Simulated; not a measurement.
# Tl2Se4Al2, LDA with spin-orbit coupling: a self-consistent calculation at fixed positions

Program: an electronic-structure code (development build), plane waves with its own PAW datasets. The cell is a known structure type with other elements put in, then strained and with its atoms displaced. It was generated, and needn't be a real material.

## Input

Lengths are in Å, energies in eV and positions fractional. Keys for the starting density, mixing and convergence are left out.

```yaml
crystal:
  lattice:
    - [0.034939, 6.146572, 0.027625]
    - [6.118236, 0.034939, 0.020088]
    - [3.058459, 3.065825, -5.406529]
  atoms:
    - { symbol: Tl, position: [0.001458, 0.997378, 0.998148] }
    - { symbol: Tl, position: [0.750027, 0.252311, 0.513381] }
    - { symbol: Se, position: [0.396521, 0.396413, 0.734997] }
    - { symbol: Se, position: [0.594403, 0.11793, 0.247857] }
    - { symbol: Se, position: [0.855409, 0.839151, 0.752371] }
    - { symbol: Se, position: [0.14539, 0.624419, 0.250777] }
    - { symbol: Al, position: [0.481827, 0.493078, 0.00607] }
    - { symbol: Al, position: [0.255188, 0.767413, 0.490069] }
kpoints:
  mp_grid: { grid: [4, 4, 4], shift: [0.5, 0.5, 0.0] }
magnetization:
  noncollinear: true
  spin_orbit: true
scf:
  occupations: { method: cold, width: 0.1564 }
hamiltonian:
  pseudopotentials: { kind: paw_fr }
  xc: lda
basis:
  ecutwfc: 420
```

## Result

- Free energy: -44922.1333 eV per cell, -5615.2667 eV per atom (its zero depends on the PAW datasets)
- Energy extrapolated to zero smearing: -44922.1363 eV per cell
- Valence electrons: 96
- k-points at the start of the run: 32
- Spin: spinor wavefunctions, with every site's spin moment under 0.01 μB

Electrons near each atom are the smooth valence density's integral over a sphere (radii in Å: Tl 1.40, Se 1.40, Al 1.40). The spheres may overlap, only waves up to 11 Å⁻¹ are summed, and the values aren't ionic charges.

| Atom | Electrons |
|---|---|
| Tl 1 | 11.49 |
| Tl 2 | 11.58 |
| Se 3 | 15.20 |
| Se 4 | 15.17 |
| Se 5 | 15.16 |
| Se 6 | 15.20 |
| Al 7 | 2.13 |
| Al 8 | 2.09 |

Long-wave Fourier components of the smooth valence density, as its integral over the cell times exp(-iG·r), in electrons:

| h k l | d, Å | Re | Im |
|---|---|---|---|
| 0 0 1 | 5.430 | -0.94 | 0.76 |
| 1 0 0 | 5.370 | 3.08 | 7.73 |
| 0 1 0 | 5.345 | 5.44 | -4.82 |
| 1 0 1 | 5.328 | 2.91 | -7.05 |
| 0 1 1 | 5.315 | 7.94 | 5.66 |
| 1 1 1 | 4.361 | 0.45 | 0.90 |
| 1 -1 0 | 4.311 | 0.20 | -1.91 |
| 1 1 0 | 3.419 | 14.9 | 45.5 |
| 1 1 2 | 3.382 | 21.0 | -46.8 |
| 1 -1 -1 | 3.379 | 14.8 | -46.1 |
| 1 -1 1 | 3.374 | 16.8 | 45.9 |
| 1 0 -1 | 3.132 | 12.9 | -6.59 |
| 0 1 -1 | 3.124 | 9.67 | 10.6 |
| 1 0 2 | 3.107 | 11.0 | 9.37 |

This state isn't known to be the ground state.
